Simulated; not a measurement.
# Tl4Si4N8, PBE: a self-consistent calculation at fixed positions

Program: an electronic-structure code (development build), plane waves with its own PAW datasets. The cell is a known structure type with other elements put in, at an estimated volume. It was generated, and needn't be a real material.

## Input

Lengths are in Å, energies in eV and positions fractional. Keys for the starting density, mixing and convergence are left out.

```yaml
crystal:
  lattice:
    - [5.387238, 0.0, 0.0]
    - [2.693619, -5.459955, 0.0]
    - [0.0, 0.0, -7.290929]
  atoms:
    - { symbol: Tl, position: [0.33556, 0.32888, 0.93477] }
    - { symbol: Tl, position: [0.16444, 0.67112, 0.43477] }
    - { symbol: Tl, position: [0.66444, 0.67112, 0.06523] }
    - { symbol: Tl, position: [0.83556, 0.32888, 0.56523] }
    - { symbol: Si, position: [0.04941, 0.90118, 0.85955] }
    - { symbol: Si, position: [0.45059, 0.09882, 0.35955] }
    - { symbol: Si, position: [0.95059, 0.09882, 0.14045] }
    - { symbol: Si, position: [0.54941, 0.90118, 0.64045] }
    - { symbol: "N", position: [0.3981, 0.2038, 0.5808] }
    - { symbol: "N", position: [0.1019, 0.7962, 0.0808] }
    - { symbol: "N", position: [0.6019, 0.7962, 0.4192] }
    - { symbol: "N", position: [0.8981, 0.2038, 0.9192] }
    - { symbol: "N", position: [0.34777, 0.80446, 0.75] }
    - { symbol: "N", position: [0.15223, 0.19554, 0.25] }
    - { symbol: "N", position: [0.65223, 0.19554, 0.25] }
    - { symbol: "N", position: [0.84777, 0.80446, 0.75] }
kpoints:
  mp_grid: { grid: [4, 4, 3], shift: [0.0, 0.0, 0.0] }
magnetization:
  spin_polarized: false
scf:
  occupations: { method: fermi_dirac, width: 0.018 }
  lower_state_search: "off"
hamiltonian:
  pseudopotentials: { kind: paw }
  xc: pbe
basis:
  ecutwfc: 420
```

## Result

- Free energy: -51390.4211 eV per cell, -3211.9013 eV per atom (its zero depends on the PAW datasets)
- Energy extrapolated to zero smearing: -51390.4160 eV per cell
- Valence electrons: 108
- k-points at the start of the run: 14
- Spin: not polarised

Electrons near each atom are the smooth valence density's integral over a sphere (radii in Å: Tl 1.40, Si 1.40, N 1.02). The spheres may overlap, only waves up to 11 Å⁻¹ are summed, and the values aren't ionic charges.

| Atom | Electrons |
|---|---|
| Tl 1 | 11.16 |
| Tl 2 | 11.16 |
| Tl 3 | 11.16 |
| Tl 4 | 11.16 |
| Si 5 | 6.54 |
| Si 6 | 6.54 |
| Si 7 | 6.54 |
| Si 8 | 6.54 |
| N 9 | 5.09 |
| N 10 | 5.09 |
| N 11 | 5.09 |
| N 12 | 5.09 |
| N 13 | 5.18 |
| N 14 | 5.18 |
| N 15 | 5.18 |
| N 16 | 5.18 |

Long-wave Fourier components of the smooth valence density, as its integral over the cell times exp(-iG·r), in electrons:

| h k l | d, Å | Re | Im |
|---|---|---|---|
| 0 1 0 | 5.460 | -0.06 | 0.00 |
| 0 1 1 | 4.370 | 1.15 | 0.00 |
| 0 1 -1 | 4.370 | -1.15 | 0.00 |
| 1 0 1 | 4.027 | -0.50 | 0.00 |
| 1 0 -1 | 4.027 | -0.50 | 0.00 |
| 1 1 1 | 4.027 | -0.50 | 0.00 |
| 1 1 -1 | 4.027 | -0.50 | 0.00 |
| 0 0 2 | 3.646 | 13.6 | 0.00 |
| 0 1 2 | 3.032 | -12.3 | 0.00 |
| 0 1 -2 | 3.032 | -12.3 | 0.00 |
| 1 0 2 | 2.910 | 10.9 | 0.00 |
| 1 0 -2 | 2.910 | -10.9 | 0.00 |
| 1 1 2 | 2.910 | -10.9 | 0.00 |
| 1 1 -2 | 2.910 | 10.9 | 0.00 |

This state isn't known to be the ground state.
